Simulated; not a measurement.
# Li2B2O4, r2SCAN: a self-consistent calculation at fixed positions

Program: an electronic-structure code (development build), plane waves with its own PAW datasets. The cell is strained, with displaced atoms. It was generated, and needn't be a real material.

## Input

Lengths are in Å, energies in eV and positions fractional. Keys for the starting density, mixing and convergence are left out.

```yaml
crystal:
  lattice:
    - [0.002161, 4.274136, -0.033307]
    - [4.298627, 0.002161, 0.014044]
    - [2.139498, 2.16399, -3.385144]
  atoms:
    - { symbol: Li, position: [0.500841, 0.492151, 0.985389] }
    - { symbol: Li, position: [0.235216, 0.732605, 0.515549] }
    - { symbol: B, position: [0.988427, 0.982464, 0.988239] }
    - { symbol: B, position: [0.753588, 0.27201, 0.496029] }
    - { symbol: O, position: [0.377809, 0.300716, 0.745399] }
    - { symbol: O, position: [0.702441, 0.108926, 0.291609] }
    - { symbol: O, position: [0.903109, 0.98938, 0.711018] }
    - { symbol: O, position: [0.05943, 0.605584, 0.25575] }
kpoints:
  mp_grid: { grid: [5, 5, 5], shift: [0.5, 0.0, 0.5] }
magnetization:
  spin_polarized: false
scf:
  occupations: { method: fermi_dirac }
  lower_state_search: "off"
hamiltonian:
  pseudopotentials: { kind: paw }
  xc: r2scan
basis:
  ecutwfc: 500
```

## Result

- Free energy: -3006.4306 eV per cell, -375.8038 eV per atom (its zero depends on the PAW datasets)
- Energy extrapolated to zero smearing: -3006.4306 eV per cell
- Valence electrons: 36
- k-points at the start of the run: 63
- Spin: not polarised

Electrons near each atom are the smooth valence density's integral over a sphere (radii in Å: Li 1.40, B 1.15, O 0.95). The spheres may overlap, only waves up to 11 Å⁻¹ are summed, and the values aren't ionic charges.

| Atom | Electrons |
|---|---|
| Li 1 | 3.62 |
| Li 2 | 3.76 |
| B 3 | 3.76 |
| B 4 | 4.78 |
| O 5 | 5.92 |
| O 6 | 5.89 |
| O 7 | 5.98 |
| O 8 | 5.93 |

Long-wave Fourier components of the smooth valence density, as the integral over the cell of the density times exp(-iG·r), in electrons:

| h k l | d, Å | Re | Im |
|---|---|---|---|
| 0 1 0 | 3.637 | 2.31 | -3.87 |
| 1 0 1 | 3.636 | 2.23 | -3.99 |
| 0 1 1 | 3.615 | 1.94 | 3.54 |
| 1 0 0 | 3.586 | 3.20 | 1.79 |
| 0 0 1 | 3.375 | -2.78 | 0.45 |
| 1 1 1 | 3.032 | -0.09 | 0.60 |
| 1 -1 0 | 3.029 | -0.23 | 1.21 |
| 1 -1 1 | 2.272 | 5.25 | 11.7 |
| 1 1 2 | 2.263 | 3.41 | -11.4 |
| 1 1 0 | 2.249 | 5.13 | 12.3 |
| 1 -1 -1 | 2.237 | 3.71 | -13.4 |
| 0 2 1 | 2.149 | -5.74 | 0.37 |
| 2 0 1 | 2.137 | -6.02 | 1.54 |
| 1 0 2 | 2.004 | -4.12 | -3.43 |

This state isn't known to be the ground state.
